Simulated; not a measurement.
# Fe2B2O6, r2SCAN: a self-consistent calculation at fixed positions

Program: an electronic-structure code (development build), plane waves with its own PAW datasets. The cell is strained, with displaced atoms. It was generated, and needn't be a real material.

## Input

Lengths are in Å, energies in eV and positions fractional. Keys for the starting density, mixing and convergence are left out.

```yaml
crystal:
  lattice:
    - [4.564894, 0.019681, 0.015935]
    - [-2.265402, 3.972601, 0.085745]
    - [0.005273, -2.541992, 4.749304]
  atoms:
    - { symbol: Fe, position: [0.941912, 0.940336, 0.988034] }
    - { symbol: Fe, position: [0.509248, 0.992881, 0.475299] }
    - { symbol: B, position: [0.251518, 0.502001, 0.755327] }
    - { symbol: B, position: [0.778636, 0.530773, 0.234067] }
    - { symbol: O, position: [0.606322, 0.546312, 0.732243] }
    - { symbol: O, position: [0.200831, 0.759648, 0.748018] }
    - { symbol: O, position: [0.886042, 0.178175, 0.732897] }
    - { symbol: O, position: [0.467614, 0.552157, 0.259391] }
    - { symbol: O, position: [0.746911, 0.231426, 0.27574] }
    - { symbol: O, position: [0.040505, 0.770603, 0.223902] }
kpoints:
  mp_grid: { grid: [5, 5, 4], shift: [0.5, 0.0, 0.5] }
magnetization:
  spin_polarized: false
scf:
  occupations: { method: gaussian, width: 0.0478 }
  lower_state_search: "off"
hamiltonian:
  pseudopotentials: { kind: paw }
  xc: r2scan
basis:
  ecutwfc: 500
```

## Result

- Free energy: -12694.5963 eV per cell, -1269.4596 eV per atom (its zero depends on the PAW datasets)
- Energy extrapolated to zero smearing: -12694.5909 eV per cell
- Valence electrons: 74
- k-points at the start of the run: 50
- Spin: not polarised

Electrons near each atom are the smooth valence density's integral over a sphere (radii in Å: Fe 1.40, B 1.15, O 0.95). The spheres may overlap, only waves up to 11 Å⁻¹ are summed, and the values aren't ionic charges.

| Atom | Electrons |
|---|---|
| Fe 1 | 16.60 |
| Fe 2 | 16.76 |
| B 3 | 4.36 |
| B 4 | 5.83 |
| O 5 | 5.85 |
| O 6 | 5.93 |
| O 7 | 5.79 |
| O 8 | 5.83 |
| O 9 | 5.90 |
| O 10 | 6.14 |

Long-wave Fourier components of the smooth valence density, as the integral over the cell of the density times exp(-iG·r), in electrons:

| h k l | d, Å | Re | Im |
|---|---|---|---|
| 0 0 1 | 4.808 | -1.16 | -1.04 |
| 1 0 0 | 3.860 | 0.74 | 9.71 |
| 1 -1 0 | 3.823 | -2.63 | 0.38 |
| 0 1 -1 | 3.790 | 0.01 | 5.67 |
| 0 1 0 | 3.555 | 15.1 | 8.89 |
| 1 0 -1 | 3.438 | 20.6 | -1.82 |
| 1 -1 1 | 3.436 | 18.5 | -0.19 |
| 1 0 1 | 2.710 | 24.0 | 5.41 |
| 1 -1 -1 | 2.685 | 25.3 | -4.63 |
| 0 1 -2 | 2.612 | 24.5 | -3.68 |
| 0 0 2 | 2.404 | -4.52 | 3.13 |
| 0 1 1 | 2.389 | -0.47 | 4.70 |
| 1 -1 2 | 2.309 | 0.69 | -1.17 |
| 1 0 -2 | 2.303 | -0.17 | 4.23 |

This state isn't known to be the ground state. Spin polarisation was switched off, and a magnetic state may lie much lower.
